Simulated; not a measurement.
# AgO2Fe, r2SCAN0: a self-consistent calculation at fixed positions

Program: an electronic-structure code (development build), plane waves with its own PAW datasets. The cell is strained, with displaced atoms. It was generated, and needn't be a real material.

## Input

Lengths are in Å, energies in eV and positions fractional. Keys for the starting density, mixing and convergence are left out.

```yaml
crystal:
  lattice:
    - [3.097065, -0.013805, 0.009639]
    - [-1.560488, 2.543806, 0.005744]
    - [-1.532864, 0.877405, 6.258736]
  atoms:
    - { symbol: Ag, position: [0.020816, 0.989574, 0.005079] }
    - { symbol: O, position: [0.130771, 0.926554, 0.315778] }
    - { symbol: O, position: [0.878312, 0.147826, 0.691735] }
    - { symbol: Fe, position: [0.49548, 0.515249, 0.499216], spin: 4.0 }
kpoints:
  mp_grid: { grid: [4, 4, 2], shift: [0, 0, 0] }
magnetization:
  spin_polarized: true
scf:
  occupations: { method: fermi_dirac, width: 0.0152 }
hamiltonian:
  pseudopotentials: { kind: paw }
  xc: r2scan0
basis:
  ecutwfc: 500
```

## Result

The hybrid ran on the mesh above. Its free energy and density were then corrected to a 7×7×3 mesh, by adding the change that an r2SCAN run showed between the two meshes.

- Free energy: -13222.9509 eV per cell, -3305.7377 eV per atom (its zero depends on the PAW datasets)
- Valence electrons: 47
- k-points at the start of the run: 20
- Spin: collinear
- Total spin moment of the cell: about 5.0 μB

Electrons near each atom are the smooth valence density's integral over a sphere (radii in Å: Ag 1.40, O 0.95, Fe 1.40). The spheres may overlap, only waves up to 11 Å⁻¹ are summed, and the values aren't ionic charges. The spin moments are the program's own, from other spheres that don't overlap.

| Atom | Electrons | Spin moment, μB |
|---|---|---|
| Ag 1 | 18.41 | 0.03 |
| O 2 | 5.78 | 0.29 |
| O 3 | 5.74 | 0.31 |
| Fe 4 | 15.34 | 4.09 |

Long-wave Fourier components of the smooth valence density, as the integral over the cell of the density times exp(-iG·r), in electrons:

| h k l | d, Å | Re | Im |
|---|---|---|---|
| 0 0 1 | 6.260 | -1.58 | -0.50 |
| 0 0 2 | 3.130 | 17.8 | -0.42 |
| 1 -1 -1 | 2.628 | 8.12 | -1.41 |
| 1 0 0 | 2.611 | 6.67 | -1.93 |
| 1 -1 0 | 2.555 | 21.5 | -0.78 |
| 1 0 -1 | 2.529 | 24.0 | -0.85 |
| 0 1 0 | 2.511 | 6.80 | 0.27 |
| 0 1 1 | 2.454 | 22.6 | -1.13 |
| 1 -1 -2 | 2.309 | 13.9 | -1.63 |
| 1 0 1 | 2.306 | 12.6 | -0.96 |
| 0 1 -1 | 2.224 | 12.7 | 1.31 |
| 1 -1 1 | 2.169 | -6.06 | -4.44 |
| 1 0 -2 | 2.146 | -6.34 | -0.90 |
| 0 1 2 | 2.110 | -5.90 | 2.56 |

This state isn't known to be the ground state. The atoms' spin moments are those before the correction to the finer mesh. A hybrid can settle in a wrong state on a partly filled d or f shell, so these values are doubtful.
